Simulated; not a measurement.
# HfNi2Sn, PBE: a self-consistent calculation at fixed positions

Program: an electronic-structure code (development build), plane waves with its own PAW datasets. The cell is a known structure type with other elements put in, at an estimated volume. It was generated, and needn't be a real material.

## Input

Lengths are in Å, energies in eV and positions fractional. Keys for the starting density, mixing and convergence are left out.

```yaml
crystal:
  lattice:
    - [0.0, 3.070291, 3.070291]
    - [3.070291, 0.0, 3.070291]
    - [3.070291, 3.070291, 0.0]
  atoms:
    - { symbol: Hf, position: [0.0, 0.0, 0.0] }
    - { symbol: Ni, position: [0.25, 0.25, 0.25] }
    - { symbol: Ni, position: [0.75, 0.75, 0.75] }
    - { symbol: Sn, position: [0.5, 0.5, 0.5] }
kpoints:
  mp_grid: { grid: [5, 5, 5], shift: [0.0, 0.0, 0.0] }
magnetization:
  spin_polarized: false
scf:
  occupations: { method: fermi_dirac }
  lower_state_search: "off"
hamiltonian:
  pseudopotentials: { kind: paw }
  xc: pbe
basis:
  ecutwfc: 420
```

## Result

- Free energy: -33426.8175 eV per cell, -8356.7044 eV per atom (its zero depends on the PAW datasets)
- Energy extrapolated to zero smearing: -33426.7967 eV per cell
- Valence electrons: 76
- k-points at the start of the run: 10
- Spin: not polarised

Electrons near each atom are the smooth valence density's integral over a sphere (radii in Å: Hf 1.40, Ni 1.38, Sn 1.40). The spheres may overlap, only waves up to 11 Å⁻¹ are summed, and the values aren't ionic charges.

| Atom | Electrons |
|---|---|
| Hf 1 | 24.27 |
| Ni 2 | 17.90 |
| Ni 3 | 17.90 |
| Sn 4 | 12.66 |

Long-wave Fourier components of the smooth valence density, as its integral over the cell times exp(-iG·r), in electrons:

| h k l | d, Å | Re | Im |
|---|---|---|---|
| 0 0 1 | 3.545 | 9.90 | 0.00 |
| 0 1 0 | 3.545 | 9.90 | 0.00 |
| 1 0 0 | 3.545 | 9.90 | 0.00 |
| 1 1 1 | 3.545 | 9.90 | 0.00 |
| 0 1 1 | 3.070 | -1.65 | 0.00 |
| 1 0 1 | 3.070 | -1.65 | 0.00 |
| 1 1 0 | 3.070 | -1.65 | 0.00 |
| 0 1 -1 | 2.171 | 41.4 | 0.00 |
| 1 0 -1 | 2.171 | 41.4 | 0.00 |
| 1 1 2 | 2.171 | 41.4 | 0.00 |
| 1 2 1 | 2.171 | 41.4 | 0.00 |
| 1 -1 0 | 2.171 | 41.4 | 0.00 |
| 2 1 1 | 2.171 | 41.4 | 0.00 |
| 0 1 2 | 1.851 | 6.33 | 0.00 |

This state isn't known to be the ground state.
